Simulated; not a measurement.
# VB2Cr2, PBEsol with spin-orbit coupling: a self-consistent calculation at fixed positions

Program: an electronic-structure code (development build), plane waves with its own PAW datasets. The cell is a known structure type with other elements put in, then strained and with its atoms displaced. It was generated, and needn't be a real material.

## Input

Lengths are in Å, energies in eV and positions fractional. Keys for the starting density, mixing and convergence are left out.

```yaml
crystal:
  lattice:
    - [2.884596, -0.077181, -0.045814]
    - [1.588132, -5.648562, -0.091145]
    - [0.045061, -0.035521, -2.84898]
  atoms:
    - { symbol: V, position: [0.996041, 0.001955, 0.984599] }
    - { symbol: B, position: [0.217236, 0.552605, 0.010974] }
    - { symbol: B, position: [0.777463, 0.438193, 0.999739] }
    - { symbol: Cr, position: [0.348161, 0.290995, 0.494865] }
    - { symbol: Cr, position: [0.64787, 0.699106, 0.494132] }
kpoints:
  mp_grid: { grid: [6, 3, 6], shift: [0.0, 0.0, 0.0] }
magnetization:
  noncollinear: true
  spin_orbit: true
scf:
  occupations: { method: gaussian, width: 0.03 }
hamiltonian:
  pseudopotentials: { kind: paw_fr }
  xc: pbesol
basis:
  ecutwfc: 420
```

## Result

- Free energy: -9890.8507 eV per cell, -1978.1701 eV per atom (its zero depends on the PAW datasets)
- Energy extrapolated to zero smearing: -9890.8499 eV per cell
- Valence electrons: 47
- k-points at the start of the run: 56
- Spin: spinor wavefunctions, with every site's spin moment under 0.01 μB

Electrons near each atom are the smooth valence density's integral over a sphere (radii in Å: V 1.40, B 1.15, Cr 1.40). The spheres may overlap, only waves up to 11 Å⁻¹ are summed, and the values aren't ionic charges.

| Atom | Electrons |
|---|---|
| V 1 | 12.49 |
| B 2 | 3.93 |
| B 3 | 3.93 |
| Cr 4 | 14.39 |
| Cr 5 | 14.34 |

Long-wave Fourier components of the smooth valence density, as its integral over the cell times exp(-iG·r), in electrons:

| h k l | d, Å | Re | Im |
|---|---|---|---|
| 0 1 0 | 5.603 | -0.26 | -0.49 |
| 0 0 1 | 2.847 | -7.53 | 0.05 |
| 1 1 0 | 2.826 | -2.56 | -0.36 |
| 0 2 0 | 2.801 | -5.09 | -1.02 |
| 1 0 0 | 2.756 | -2.16 | 0.07 |
| 0 1 1 | 2.563 | 10.0 | 0.95 |
| 0 1 -1 | 2.515 | 9.77 | -0.94 |
| 1 2 0 | 2.341 | 20.2 | 1.01 |
| 1 -1 0 | 2.226 | 19.4 | -0.01 |
| 1 1 1 | 2.043 | 14.1 | 1.26 |
| 0 2 1 | 2.021 | 17.6 | 1.49 |
| 1 0 1 | 2.004 | 13.4 | 1.04 |
| 0 2 -1 | 1.974 | 17.1 | -0.28 |
| 1 1 -1 | 1.970 | 13.4 | -0.39 |

This state isn't known to be the ground state.
